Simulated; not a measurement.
# O8Ti2, r2SCAN: a self-consistent calculation at fixed positions

Program: an electronic-structure code (development build), plane waves with its own PAW datasets. The cell is a known structure type with other elements put in, then strained and with its atoms displaced. It was generated, and needn't be a real material.

## Input

Lengths are in Å, energies in eV and positions fractional. Keys for the starting density, mixing and convergence are left out.

```yaml
crystal:
  lattice:
    - [5.107253, 0.075966, -0.009368]
    - [-2.487838, 4.602874, 0.022348]
    - [-0.05254, -3.075, 4.470007]
  atoms:
    - { symbol: O, position: [0.354863, 0.720796, 0.080431] }
    - { symbol: O, position: [0.641922, 0.297933, 0.929497] }
    - { symbol: Ti, position: [0.161112, 0.310961, 0.44819] }
    - { symbol: Ti, position: [0.842973, 0.693021, 0.543457] }
    - { symbol: O, position: [0.557968, 0.519597, 0.718318] }
    - { symbol: O, position: [0.2197, 0.797964, 0.741317] }
    - { symbol: O, position: [0.931616, 0.134119, 0.706295] }
    - { symbol: O, position: [0.421567, 0.489745, 0.290094] }
    - { symbol: O, position: [0.795034, 0.248511, 0.271632] }
    - { symbol: O, position: [0.035917, 0.822615, 0.277159] }
kpoints:
  mp_grid: { grid: [4, 5, 4], shift: [0.0, 0.0, 0.0] }
magnetization:
  spin_polarized: false
scf:
  occupations: { method: tetrahedron }
  lower_state_search: "off"
hamiltonian:
  pseudopotentials: { kind: paw }
  xc: r2scan
basis:
  ecutwfc: 500
```

## Result

- Free energy: -9543.3065 eV per cell, -954.3306 eV per atom (its zero depends on the PAW datasets)
- Valence electrons: 72
- k-points at the start of the run: 42
- Spin: not polarised

Electrons near each atom are the smooth valence density's integral over a sphere (radii in Å: O 0.95, Ti 1.40). The spheres may overlap, only waves up to 11 Å⁻¹ are summed, and the values aren't ionic charges.

| Atom | Electrons |
|---|---|
| O 1 | 5.07 |
| O 2 | 5.07 |
| Ti 3 | 12.18 |
| Ti 4 | 12.42 |
| O 5 | 5.60 |
| O 6 | 5.53 |
| O 7 | 5.56 |
| O 8 | 5.65 |
| O 9 | 5.60 |
| O 10 | 5.50 |

Long-wave Fourier components of the smooth valence density, as its integral over the cell times exp(-iG·r), in electrons:

| h k l | d, Å | Re | Im |
|---|---|---|---|
| 0 0 1 | 4.482 | -14.0 | -0.74 |
| 0 1 -1 | 4.375 | 8.14 | -2.18 |
| 1 0 0 | 4.293 | 6.11 | 0.11 |
| 1 -1 0 | 4.207 | 7.13 | -0.48 |
| 0 1 0 | 3.833 | -11.3 | 0.99 |
| 1 0 -1 | 3.755 | -9.04 | 0.65 |
| 1 -1 1 | 3.680 | -11.1 | 0.02 |
| 0 1 -2 | 2.712 | -15.1 | 1.12 |
| 1 0 1 | 2.700 | -15.2 | -1.35 |
| 1 -1 -1 | 2.685 | -16.9 | -1.95 |
| 1 1 -1 | 2.680 | 8.85 | -2.32 |
| 1 -2 1 | 2.612 | 9.22 | 0.49 |
| 2 -1 0 | 2.553 | 9.17 | -0.77 |
| 0 1 1 | 2.335 | 1.03 | 2.06 |

This state isn't known to be the ground state.
